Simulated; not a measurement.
# I2Ge2Al2, PBE with spin-orbit coupling: a self-consistent calculation at fixed positions

Program: an electronic-structure code (development build), plane waves with its own PAW datasets. The cell is a known structure type with other elements put in, at an estimated volume, with no exact symmetry. It was generated, and needn't be a real material.

## Input

Lengths are in Å, energies in eV and positions fractional. Keys for the starting density, mixing and convergence are left out.

```yaml
crystal:
  lattice:
    - [4.60856677, -0.01023774, 0.01276929]
    - [-0.01023774, 4.59423315, -0.0250984]
    - [0.02277608, -0.04476555, 8.13260947]
  atoms:
    - { symbol: I, position: [0.238969, 0.293545, 0.610734] }
    - { symbol: I, position: [0.738876, 0.765065, 0.385185] }
    - { symbol: Ge, position: [0.238955, 0.270694, 0.21918] }
    - { symbol: Ge, position: [0.766885, 0.771737, 0.783146] }
    - { symbol: Al, position: [0.739594, 0.241644, 0.01071] }
    - { symbol: Al, position: [0.252262, 0.75839, 0.988096] }
kpoints:
  mp_grid: { grid: [4, 4, 3], shift: [0.0, 0.5, 0.5] }
magnetization:
  noncollinear: true
  spin_orbit: true
scf:
  occupations: { method: fermi_dirac, width: 0.0209 }
hamiltonian:
  pseudopotentials: { kind: paw_fr }
  xc: pbe
basis:
  ecutwfc: 420
```

## Result

- Free energy: -24695.2629 eV per cell, -4115.8771 eV per atom (its zero depends on the PAW datasets)
- Energy extrapolated to zero smearing: -24695.2576 eV per cell
- Valence electrons: 68
- k-points at the start of the run: 24
- Spin: spinor wavefunctions, with every site's spin moment under 0.01 μB

Electrons near each atom are the smooth valence density's integral over a sphere (radii in Å: I 1.40, Ge 1.40, Al 1.40). The spheres may overlap, only waves up to 11 Å⁻¹ are summed, and the values aren't ionic charges.

| Atom | Electrons |
|---|---|
| I 1 | 14.99 |
| I 2 | 14.98 |
| Ge 3 | 12.49 |
| Ge 4 | 12.51 |
| Al 5 | 1.72 |
| Al 6 | 1.72 |

Long-wave Fourier components of the smooth valence density, as its integral over the cell times exp(-iG·r), in electrons:

| h k l | d, Å | Re | Im |
|---|---|---|---|
| 0 0 1 | 8.132 | -13.8 | -0.32 |
| 1 0 0 | 4.609 | 1.91 | -0.03 |
| 0 1 0 | 4.594 | -2.10 | 0.43 |
| 0 0 2 | 4.066 | -14.2 | 0.41 |
| 1 0 1 | 4.019 | -4.91 | 1.87 |
| 0 1 -1 | 4.019 | 7.60 | 0.09 |
| 1 0 -1 | 4.000 | 5.51 | -1.16 |
| 0 1 1 | 3.981 | -3.91 | 0.01 |
| 1 -1 0 | 3.261 | 39.5 | 7.66 |
| 1 1 0 | 3.246 | -39.8 | 5.50 |
| 0 1 -2 | 3.061 | 27.3 | -5.09 |
| 1 0 2 | 3.057 | -29.3 | -1.61 |
| 1 0 -2 | 3.041 | 26.0 | 0.84 |
| 1 -1 1 | 3.039 | -11.4 | -3.81 |

This state isn't known to be the ground state.
